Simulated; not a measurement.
# Cu2La2As4, PBE: a self-consistent calculation at fixed positions

Program: an electronic-structure code (development build), plane waves with its own PAW datasets. The cell is a known structure type with other elements put in, at an estimated volume. It was generated, and needn't be a real material.

## Input

Lengths are in Å, energies in eV and positions fractional. Keys for the starting density, mixing and convergence are left out.

```yaml
crystal:
  lattice:
    - [4.011709, 0.0, 0.0]
    - [0.0, 4.011709, 0.0]
    - [0.0, 0.0, 10.173369]
  atoms:
    - { symbol: Cu, position: [0.75, 0.25, 0.5] }
    - { symbol: Cu, position: [0.25, 0.75, 0.5] }
    - { symbol: La, position: [0.25, 0.25, 0.23624] }
    - { symbol: La, position: [0.75, 0.75, 0.76376] }
    - { symbol: As, position: [0.75, 0.25, 0.0] }
    - { symbol: As, position: [0.25, 0.75, 0.0] }
    - { symbol: As, position: [0.75, 0.75, 0.33484] }
    - { symbol: As, position: [0.25, 0.25, 0.66516] }
kpoints:
  mp_grid: { grid: [5, 5, 2], shift: [0.5, 0.5, 0.0] }
magnetization:
  spin_polarized: false
scf:
  occupations: { method: methfessel_paxton, width: 0.1742 }
  lower_state_search: "off"
hamiltonian:
  pseudopotentials: { kind: paw }
  xc: pbe
basis:
  ecutwfc: 420
```

## Result

- Free energy: -45181.6584 eV per cell, -5647.7073 eV per atom (its zero depends on the PAW datasets)
- Energy extrapolated to zero smearing: -45181.6580 eV per cell
- Valence electrons: 120
- k-points at the start of the run: 12
- Spin: not polarised

Electrons near each atom are the smooth valence density's integral over a sphere (radii in Å: Cu 1.40, La 1.40, As 1.40). The spheres may overlap, only waves up to 11 Å⁻¹ are summed, and the values aren't ionic charges.

| Atom | Electrons |
|---|---|
| Cu 1 | 18.42 |
| Cu 2 | 18.42 |
| La 3 | 8.28 |
| La 4 | 8.28 |
| As 5 | 13.95 |
| As 6 | 13.95 |
| As 7 | 14.23 |
| As 8 | 14.23 |

Long-wave Fourier components of the smooth valence density, as its integral over the cell times exp(-iG·r), in electrons:

| h k l | d, Å | Re | Im |
|---|---|---|---|
| 0 0 1 | 10.173 | -21.1 | 0.00 |
| 0 0 2 | 5.087 | 32.8 | 0.00 |
| 0 1 1 | 3.732 | 8.74 | 0.00 |
| 0 1 -1 | 3.732 | -8.74 | 0.00 |
| 1 0 1 | 3.732 | 8.74 | 0.00 |
| 1 0 -1 | 3.732 | -8.74 | 0.00 |
| 0 0 3 | 3.391 | 10.1 | 0.00 |
| 0 1 2 | 3.150 | -19.7 | 0.00 |
| 0 1 -2 | 3.150 | 19.7 | 0.00 |
| 1 0 2 | 3.150 | -19.7 | 0.00 |
| 1 0 -2 | 3.150 | 19.7 | 0.00 |
| 1 1 0 | 2.837 | 21.2 | 0.00 |
| 1 -1 0 | 2.837 | -21.2 | 0.00 |
| 1 1 1 | 2.732 | 0.02 | 0.00 |

This state isn't known to be the ground state.
